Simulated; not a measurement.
# Ca2Ni2Ge2H2, r2SCAN: a self-consistent calculation at fixed positions

Program: an electronic-structure code (development build), plane waves with its own PAW datasets. The cell is strained, with displaced atoms. It was generated, and needn't be a real material.

## Input

Lengths are in Å, energies in eV and positions fractional. Keys for the starting density, mixing and convergence are left out.

```yaml
crystal:
  lattice:
    - [3.835498, 0.037661, 0.025417]
    - [0.037661, 4.105653, -0.022237]
    - [0.049312, -0.043143, 7.579963]
  atoms:
    - { symbol: Ca, position: [0.251836, 0.296151, 0.172708] }
    - { symbol: Ca, position: [0.744779, 0.763231, 0.830843] }
    - { symbol: Ni, position: [0.749271, 0.222454, 0.514587] }
    - { symbol: Ni, position: [0.239988, 0.726621, 0.506845] }
    - { symbol: Ge, position: [0.275028, 0.239436, 0.683802] }
    - { symbol: Ge, position: [0.767471, 0.743463, 0.342136] }
    - { symbol: H, position: [0.80028, 0.213822, 0.01034] }
    - { symbol: H, position: [0.208461, 0.732749, 0.003883] }
kpoints:
  mp_grid: { grid: [5, 5, 3], shift: [0.0, 0.0, 0.0] }
magnetization:
  spin_polarized: false
scf:
  occupations: { method: methfessel_paxton, width: 0.0155 }
  lower_state_search: "off"
hamiltonian:
  pseudopotentials: { kind: paw }
  xc: r2scan
basis:
  ecutwfc: 500
```

## Result

- Free energy: -23975.3091 eV per cell, -2996.9136 eV per atom (its zero depends on the PAW datasets)
- Energy extrapolated to zero smearing: -23975.3091 eV per cell
- Valence electrons: 86
- k-points at the start of the run: 38
- Spin: not polarised

Electrons near each atom are the smooth valence density's integral over a sphere (radii in Å: Ca 1.40, Ni 1.38, Ge 1.40, H 0.66). The spheres may overlap, only waves up to 11 Å⁻¹ are summed, and the values aren't ionic charges.

| Atom | Electrons |
|---|---|
| Ca 1 | 8.49 |
| Ca 2 | 8.52 |
| Ni 3 | 17.87 |
| Ni 4 | 17.88 |
| Ge 5 | 13.25 |
| Ge 6 | 13.25 |
| H 7 | 0.65 |
| H 8 | 0.66 |

Long-wave Fourier components of the smooth valence density, as its integral over the cell times exp(-iG·r), in electrons:

| h k l | d, Å | Re | Im |
|---|---|---|---|
| 0 0 1 | 7.579 | -36.2 | 3.15 |
| 0 1 0 | 4.105 | -0.64 | 0.38 |
| 1 0 0 | 3.835 | 0.59 | 0.08 |
| 0 0 2 | 3.790 | 12.4 | -2.09 |
| 0 1 -1 | 3.627 | -9.18 | -4.69 |
| 0 1 1 | 3.592 | 7.33 | 1.90 |
| 1 0 1 | 3.440 | 6.01 | -3.94 |
| 1 0 -1 | 3.404 | -6.88 | 1.17 |
| 1 1 0 | 2.829 | -1.61 | 8.70 |
| 0 1 -2 | 2.800 | 26.1 | 2.30 |
| 1 -1 0 | 2.776 | 0.98 | 2.17 |
| 0 1 2 | 2.769 | -24.4 | 3.35 |
| 1 0 2 | 2.713 | -20.3 | 4.24 |
| 1 0 -2 | 2.678 | 23.8 | 0.66 |

This state isn't known to be the ground state.
